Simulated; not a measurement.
# Te6Cr2Ge2, a composed functional: a self-consistent calculation at fixed positions

Program: an electronic-structure code (development build), plane waves with its own PAW datasets. The cell matches entry 1543733 of the Crystallography Open Database, at 0.977 times its volume per atom.

## Input

Lengths are in Å, energies in eV and positions fractional. Keys for the starting density, mixing and convergence are left out.

```yaml
crystal:
  lattice:
    - [6.756753, 0.0, 0.0]
    - [-3.378376, 5.851522, 0.0]
    - [-3.378376, 1.950507, 6.762339]
  atoms:
    - { symbol: Te, position: [0.9112, 0.7188, 0.7446] }
    - { symbol: Te, position: [0.2812, 0.4478, 0.7446] }
    - { symbol: Te, position: [0.5522, 0.0888, 0.7446] }
    - { symbol: Te, position: [0.0888, 0.2812, 0.2554] }
    - { symbol: Te, position: [0.7188, 0.5522, 0.2554] }
    - { symbol: Te, position: [0.4478, 0.9112, 0.2554] }
    - { symbol: Cr, position: [0.3302, 0.6698, 0.9906] }
    - { symbol: Cr, position: [0.6698, 0.3302, 0.0094] }
    - { symbol: Ge, position: [0.059, 0.941, 0.177] }
    - { symbol: Ge, position: [0.941, 0.059, 0.823] }
kpoints:
  mp_grid: { grid: [2, 2, 2], shift: [0, 0, 0] }
magnetization:
  spin_polarized: false
scf:
  occupations: { method: fermi_dirac }
hamiltonian:
  pseudopotentials: { kind: paw }
  xc: { preset: r2scan0, exx: 0.07 }
basis:
  ecutwfc: 500
```

## Result

The hybrid ran on the mesh above. Its free energy and density were then corrected to a 3×3×3 mesh, by adding the change that an r2SCAN run showed between the two meshes.

- Free energy: -57336.1846 eV per cell, -5733.6185 eV per atom (its zero depends on the PAW datasets)
- Valence electrons: 152
- k-points at the start of the run: 4
- Spin: not polarised

Electrons near each atom are the smooth valence density's integral over a sphere (radii in Å: Te 1.40, Cr 1.40, Ge 1.40). The spheres may overlap, only waves up to 11 Å⁻¹ are summed, and the values aren't ionic charges.

| Atom | Electrons |
|---|---|
| Te 1 | 14.18 |
| Te 2 | 14.18 |
| Te 3 | 14.18 |
| Te 4 | 14.18 |
| Te 5 | 14.18 |
| Te 6 | 14.18 |
| Cr 7 | 13.09 |
| Cr 8 | 13.09 |
| Ge 9 | 13.22 |
| Ge 10 | 13.22 |

Long-wave Fourier components of the smooth valence density, as its integral over the cell times exp(-iG·r), in electrons:

| h k l | d, Å | Re | Im |
|---|---|---|---|
| 0 0 1 | 6.762 | 33.9 | 0.00 |
| 0 1 0 | 5.622 | 3.21 | 0.00 |
| 1 0 0 | 5.622 | 3.21 | 0.00 |
| 1 -1 -1 | 5.622 | 3.21 | 0.00 |
| 0 1 1 | 5.069 | 1.88 | 0.00 |
| 1 0 -1 | 5.069 | 1.88 | 0.00 |
| 1 -1 0 | 5.069 | 1.88 | 0.00 |
| 0 1 -1 | 3.833 | -4.08 | 0.00 |
| 1 0 1 | 3.833 | -4.08 | 0.00 |
| 1 -1 -2 | 3.833 | -4.08 | 0.00 |
| 0 0 2 | 3.381 | -53.9 | 0.00 |
| 1 -2 -1 | 3.378 | 10.7 | 0.00 |
| 1 1 0 | 3.378 | 10.7 | 0.00 |
| 2 -1 -1 | 3.378 | 10.7 | 0.00 |

This state isn't known to be the ground state.
